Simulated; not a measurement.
# Si2Cu2Pr2, PBE: a self-consistent calculation at fixed positions

Program: an electronic-structure code (development build), plane waves with its own PAW datasets. The cell matches entry 1542214 of the Crystallography Open Database, at 0.964 times its volume per atom.

## Input

Lengths are in Å, energies in eV and positions fractional. Keys for the starting density, mixing and convergence are left out.

```yaml
crystal:
  lattice:
    - [4.17136127, 0.0, 0.0]
    - [-2.08568063, 3.61250556, 0.0]
    - [0.0, 0.0, 7.81315132]
  atoms:
    - { symbol: Si, position: [0.3333, 0.6667, 0.75] }
    - { symbol: Si, position: [0.6666, 0.3333, 0.25] }
    - { symbol: Cu, position: [0.3333, 0.6667, 0.25], spin: 1, spin_axis: [0.0, 0.0, 1.0] }
    - { symbol: Cu, position: [0.6666, 0.3333, 0.75], spin: -1, spin_axis: [0.0, 0.0, 1.0] }
    - { symbol: Pr, position: [0.0, 0.0, 0.0], spin: 2, spin_axis: [0.0, 0.0, 1.0] }
    - { symbol: Pr, position: [0.0, 0.0, 0.5], spin: -2, spin_axis: [0.0, 0.0, 1.0] }
kpoints:
  mp_grid: { grid: [5, 5, 3], shift: [0.0, 0.0, 0.5] }
magnetization:
  noncollinear: true
  spin_orbit: false
scf:
  occupations: { method: gaussian, width: 0.1768 }
hamiltonian:
  pseudopotentials: { kind: paw }
  xc: pbe
basis:
  ecutwfc: 420
```

## Result

- Free energy: -28394.5268 eV per cell, -4732.4211 eV per atom (its zero depends on the PAW datasets)
- Energy extrapolated to zero smearing: -28394.4136 eV per cell
- Valence electrons: 72
- k-points at the start of the run: 24
- Spin: spinor wavefunctions
- Total spin moment of the cell: about (0.0, 0.0, 0.0) μB

Electrons near each atom are the smooth valence density's integral over a sphere (radii in Å: Si 1.40, Cu 1.40, Pr 1.40). The spheres may overlap, only waves up to 11 Å⁻¹ are summed, and the values aren't ionic charges. The spin moments are the program's own, under a smooth weight round each atom that overlaps its neighbours', so an atom can show some of a neighbour's spin and they needn't add up to the total.

| Atom | Electrons | Spin moment (x, y, z), μB |
|---|---|---|
| Si 1 | 3.49 | 0.00, 0.00, 0.00 |
| Si 2 | 3.49 | 0.00, 0.00, 0.00 |
| Cu 3 | 18.77 | 0.00, 0.00, 0.00 |
| Cu 4 | 18.77 | 0.00, 0.00, 0.00 |
| Pr 5 | 10.46 | 0.00, 0.00, 1.86 |
| Pr 6 | 10.46 | 0.00, 0.00, -1.86 |

Long-wave Fourier components of the smooth valence density, as its integral over the cell times exp(-iG·r), in electrons:

| h k l | d, Å | Re | Im |
|---|---|---|---|
| 0 0 2 | 3.907 | -20.8 | 0.00 |
| 0 1 0 | 3.612 | -3.33 | 0.00 |
| 1 0 0 | 3.612 | -3.33 | -0.01 |
| 1 -1 0 | 3.612 | -3.33 | -0.01 |
| 0 1 1 | 3.279 | 23.7 | 0.00 |
| 0 1 -1 | 3.279 | -23.7 | 0.00 |
| 1 0 1 | 3.279 | -23.7 | -0.01 |
| 1 0 -1 | 3.279 | 23.7 | 0.01 |
| 1 -1 1 | 3.279 | 23.7 | 0.01 |
| 1 -1 -1 | 3.279 | -23.7 | -0.01 |
| 0 1 2 | 2.652 | 23.6 | 0.00 |
| 0 1 -2 | 2.652 | 23.6 | 0.00 |
| 1 0 2 | 2.652 | 23.6 | 0.00 |
| 1 0 -2 | 2.652 | 23.6 | 0.00 |

This state isn't known to be the ground state. An open f shell has many self-consistent states, and a run often ends in a higher one.
